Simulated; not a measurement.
# Na2N2O6P, PBE: a self-consistent calculation at fixed positions

Program: an electronic-structure code (development build), plane waves with its own PAW datasets. The cell is a crystal's, with a point defect. It was generated, and needn't be a real material.

## Input

Lengths are in Å, energies in eV and positions fractional. Keys for the starting density, mixing and convergence are left out.

```yaml
crystal:
  lattice:
    - [2.716758, 4.756898, 0.020125]
    - [-2.680214, 4.7358, 0.025663]
    - [-2.698625, 1.601295, 6.06793]
  atoms:
    - { symbol: Na, position: [0.980489, 0.016974, 0.976265] }
    - { symbol: Na, position: [0.519802, 0.974448, 0.504976] }
    - { symbol: "N", position: [0.234199, 0.509133, 0.744182] }
    - { symbol: "N", position: [0.744948, 0.50783, 0.255276] }
    - { symbol: O, position: [0.493581, 0.253422, 0.746204] }
    - { symbol: O, position: [0.249279, 0.743213, 0.745355] }
    - { symbol: O, position: [0.977676, 0.493773, 0.76597] }
    - { symbol: O, position: [0.501563, 0.728949, 0.250985] }
    - { symbol: O, position: [0.770855, 0.237465, 0.270736] }
    - { symbol: O, position: [0.977943, 0.509772, 0.247271] }
    - { symbol: P, position: [0.925079, 0.113884, 0.57687] }
kpoints:
  mp_grid: { grid: [4, 4, 3], shift: [0.5, 0.5, 0.5] }
magnetization:
  spin_polarized: false
scf:
  occupations: { method: fermi_dirac }
  lower_state_search: "off"
hamiltonian:
  pseudopotentials: { kind: paw }
  xc: pbe
basis:
  ecutwfc: 420
```

## Result

- Free energy: -7888.6107 eV per cell, -717.1464 eV per atom (its zero depends on the PAW datasets)
- Energy extrapolated to zero smearing: -7888.5367 eV per cell
- Valence electrons: 69
- k-points at the start of the run: 24
- Spin: not polarised

Electrons near each atom are the smooth valence density's integral over a sphere (radii in Å: Na 1.40, N 1.02, O 0.95, P 1.39). The spheres may overlap, only waves up to 11 Å⁻¹ are summed, and the values aren't ionic charges.

| Atom | Electrons |
|---|---|
| Na 1 | 8.27 |
| Na 2 | 8.25 |
| N 3 | 5.70 |
| N 4 | 6.44 |
| O 5 | 5.71 |
| O 6 | 5.95 |
| O 7 | 5.62 |
| O 8 | 5.97 |
| O 9 | 5.81 |
| O 10 | 5.92 |
| P 11 | 5.04 |

Long-wave Fourier components of the smooth valence density, as its integral over the cell times exp(-iG·r), in electrons:

| h k l | d, Å | Re | Im |
|---|---|---|---|
| 0 0 1 | 6.057 | -4.15 | 3.30 |
| 1 1 0 | 4.581 | 3.04 | -2.13 |
| 1 0 0 | 4.560 | 3.67 | 4.62 |
| 0 1 1 | 4.536 | -0.71 | 2.78 |
| 1 1 1 | 4.224 | -6.52 | 2.19 |
| 1 0 -1 | 4.175 | -3.78 | -3.46 |
| 0 1 0 | 4.146 | -1.49 | -1.14 |
| 1 0 1 | 3.274 | 27.5 | 0.15 |
| 0 1 2 | 3.269 | 30.5 | -1.29 |
| 1 1 -1 | 3.266 | 26.0 | -0.43 |
| 0 0 2 | 3.029 | -18.2 | 1.41 |
| 1 1 2 | 2.899 | 0.88 | 1.95 |
| 1 0 -2 | 2.873 | 1.29 | -1.01 |
| 0 1 -1 | 2.860 | -2.45 | -2.00 |

This state isn't known to be the ground state.
